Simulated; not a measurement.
# ScCu, PBE: a self-consistent calculation at fixed positions

Program: an electronic-structure code (development build), plane waves with its own PAW datasets. The cell matches entry 1523972 of the Crystallography Open Database, at 1.010 times its volume per atom.

## Input

Lengths are in Å, energies in eV and positions fractional. Keys for the starting density, mixing and convergence are left out.

```yaml
crystal:
  lattice:
    - [3.266408, 0.0, 0.0]
    - [0.0, 3.266408, 0.0]
    - [0.0, 0.0, 3.266408]
  atoms:
    - { symbol: Sc, position: [0.5, 0.5, 0.5] }
    - { symbol: Cu, position: [0.0, 0.0, 0.0] }
kpoints:
  mp_grid: { grid: [6, 6, 6], shift: [0.0, 0.0, 0.0] }
magnetization:
  spin_polarized: false
scf:
  occupations: { method: fermi_dirac }
  lower_state_search: "off"
hamiltonian:
  pseudopotentials: { kind: paw }
  xc: pbe
basis:
  ecutwfc: 420
```

## Result

- Free energy: -8761.5610 eV per cell, -4380.7805 eV per atom (its zero depends on the PAW datasets)
- Energy extrapolated to zero smearing: -8761.5348 eV per cell
- Valence electrons: 30
- k-points at the start of the run: 20
- Spin: not polarised

Electrons near each atom are the smooth valence density's integral over a sphere (radii in Å: Sc 1.40, Cu 1.40). The spheres may overlap, only waves up to 11 Å⁻¹ are summed, and the values aren't ionic charges.

| Atom | Electrons |
|---|---|
| Sc 1 | 9.56 |
| Cu 2 | 18.47 |

Long-wave Fourier components of the smooth valence density, as its integral over the cell times exp(-iG·r), in electrons:

| h k l | d, Å | Re | Im |
|---|---|---|---|
| 0 0 1 | 3.266 | 8.39 | 0.00 |
| 0 1 0 | 3.266 | 8.39 | 0.00 |
| 1 0 0 | 3.266 | 8.39 | 0.00 |
| 0 1 1 | 2.310 | 17.4 | 0.00 |
| 0 1 -1 | 2.310 | 17.4 | 0.00 |
| 1 0 1 | 2.310 | 17.4 | 0.00 |
| 1 0 -1 | 2.310 | 17.4 | 0.00 |
| 1 1 0 | 2.310 | 17.4 | 0.00 |
| 1 -1 0 | 2.310 | 17.4 | 0.00 |
| 1 1 1 | 1.886 | 6.95 | 0.00 |
| 1 1 -1 | 1.886 | 6.95 | 0.00 |
| 1 -1 1 | 1.886 | 6.95 | 0.00 |
| 1 -1 -1 | 1.886 | 6.95 | 0.00 |
| 0 0 2 | 1.633 | 12.3 | 0.00 |

This state isn't known to be the ground state.
